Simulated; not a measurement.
# Ir3B2Tb, a composed functional: a self-consistent calculation at fixed positions

Program: an electronic-structure code (development build), plane waves with its own PAW datasets. The cell is a known structure type with other elements put in, at an estimated volume. It was generated, and needn't be a real material.

## Input

Lengths are in Å, energies in eV and positions fractional. Keys for the starting density, mixing and convergence are left out.

```yaml
crystal:
  lattice:
    - [2.731775, 4.731573, 0.0]
    - [-2.731775, 4.731573, 0.0]
    - [0.0, 0.0, 3.034646]
  atoms:
    - { symbol: Ir, position: [0.5, 0.5, 0.5] }
    - { symbol: Ir, position: [0.5, 0.0, 0.5] }
    - { symbol: Ir, position: [0.0, 0.5, 0.5] }
    - { symbol: B, position: [0.3333, 0.3334, 0.0] }
    - { symbol: B, position: [0.6666, 0.6667, 0.0] }
    - { symbol: Tb, position: [0.0, 0.0, 0.0] }
kpoints:
  mp_grid: { grid: [4, 4, 6], shift: [0.0, 0.0, 0.5] }
magnetization:
  spin_polarized: false
scf:
  occupations: { method: fermi_dirac }
  lower_state_search: "off"
hamiltonian:
  pseudopotentials: { kind: paw }
  xc: { exchange: { slater: 0.73, pbe: 0.27 }, correlation: lyp }
basis:
  ecutwfc: 420
```

## Result

- Free energy: -44994.9827 eV per cell, -7499.1638 eV per atom (its zero depends on the PAW datasets)
- Energy extrapolated to zero smearing: -44994.5607 eV per cell
- Valence electrons: 76
- k-points at the start of the run: 21
- Spin: not polarised

Electrons near each atom are the smooth valence density's integral over a sphere (radii in Å: Ir 1.40, B 1.15, Tb 1.40). The spheres may overlap, only waves up to 11 Å⁻¹ are summed, and the values aren't ionic charges.

| Atom | Electrons |
|---|---|
| Ir 1 | 16.40 |
| Ir 2 | 16.40 |
| Ir 3 | 16.40 |
| B 4 | 3.28 |
| B 5 | 3.28 |
| Tb 6 | 17.01 |

Long-wave Fourier components of the smooth valence density, as its integral over the cell times exp(-iG·r), in electrons:

| h k l | d, Å | Re | Im |
|---|---|---|---|
| 0 1 0 | 4.732 | -0.52 | 0.00 |
| 1 0 0 | 4.732 | -0.52 | 0.00 |
| 1 1 0 | 4.732 | -0.52 | 0.00 |
| 0 0 1 | 3.035 | -15.6 | 0.00 |
| 1 -1 0 | 2.732 | 3.89 | 0.00 |
| 1 2 0 | 2.732 | 3.89 | 0.00 |
| 2 1 0 | 2.732 | 3.89 | 0.00 |
| 0 1 1 | 2.554 | 17.4 | 0.00 |
| 0 1 -1 | 2.554 | 17.4 | 0.00 |
| 1 0 1 | 2.554 | 17.4 | 0.00 |
| 1 0 -1 | 2.554 | 17.4 | 0.00 |
| 1 1 1 | 2.554 | 17.4 | 0.00 |
| 1 1 -1 | 2.554 | 17.4 | 0.00 |
| 0 2 0 | 2.366 | 30.8 | 0.00 |

This state isn't known to be the ground state.
